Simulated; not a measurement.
# Si2RuCu2, BLYP with spin-orbit coupling: a self-consistent calculation at fixed positions

Program: an electronic-structure code (development build), plane waves with its own PAW datasets. The cell is a known structure type with other elements put in, at an estimated volume. It was generated, and needn't be a real material.

## Input

Lengths are in Å, energies in eV and positions fractional. Keys for the starting density, mixing and convergence are left out.

```yaml
crystal:
  lattice:
    - [0.0, 3.750495, 0.0]
    - [3.750495, 0.0, 0.0]
    - [1.875247, 1.875247, -4.681759]
  atoms:
    - { symbol: Si, position: [0.382, 0.382, 0.236] }
    - { symbol: Si, position: [0.618, 0.618, 0.764] }
    - { symbol: Ru, position: [0.0, 0.0, 0.0] }
    - { symbol: Cu, position: [0.75, 0.25, 0.5] }
    - { symbol: Cu, position: [0.25, 0.75, 0.5] }
kpoints:
  mp_grid: { grid: [5, 5, 4], shift: [0.0, 0.0, 0.5] }
magnetization:
  noncollinear: true
  spin_orbit: true
scf:
  occupations: { method: fermi_dirac }
hamiltonian:
  pseudopotentials: { kind: paw_fr }
  xc: blyp
basis:
  ecutwfc: 420
```

## Result

- Free energy: -20439.6099 eV per cell, -4087.9220 eV per atom (its zero depends on the PAW datasets)
- Energy extrapolated to zero smearing: -20439.5549 eV per cell
- Valence electrons: 62
- k-points at the start of the run: 30
- Spin: spinor wavefunctions, with every site's spin moment under 0.01 μB

Electrons near each atom are the smooth valence density's integral over a sphere (radii in Å: Si 1.40, Ru 1.40, Cu 1.40). The spheres may overlap, only waves up to 11 Å⁻¹ are summed, and the values aren't ionic charges.

| Atom | Electrons |
|---|---|
| Si 1 | 3.98 |
| Si 2 | 3.98 |
| Ru 3 | 14.97 |
| Cu 4 | 19.34 |
| Cu 5 | 19.34 |

Long-wave Fourier components of the smooth valence density, as its integral over the cell times exp(-iG·r), in electrons:

| h k l | d, Å | Re | Im |
|---|---|---|---|
| 0 0 1 | 4.682 | -20.4 | 0.00 |
| 0 1 1 | 3.482 | 8.61 | 0.00 |
| 1 0 1 | 3.482 | 8.61 | 0.00 |
| 0 1 0 | 3.482 | 8.61 | 0.00 |
| 1 0 0 | 3.482 | 8.61 | 0.00 |
| 1 1 1 | 2.652 | -17.3 | 0.00 |
| 1 -1 0 | 2.652 | -17.3 | 0.00 |
| 0 1 2 | 2.399 | 8.13 | 0.00 |
| 1 0 2 | 2.399 | 8.13 | 0.00 |
| 0 1 -1 | 2.399 | 8.13 | 0.00 |
| 1 0 -1 | 2.399 | 8.13 | 0.00 |
| 0 0 2 | 2.341 | 32.1 | 0.00 |
| 1 1 2 | 2.308 | 32.4 | 0.00 |
| 1 -1 1 | 2.308 | 32.4 | 0.00 |

This state isn't known to be the ground state.
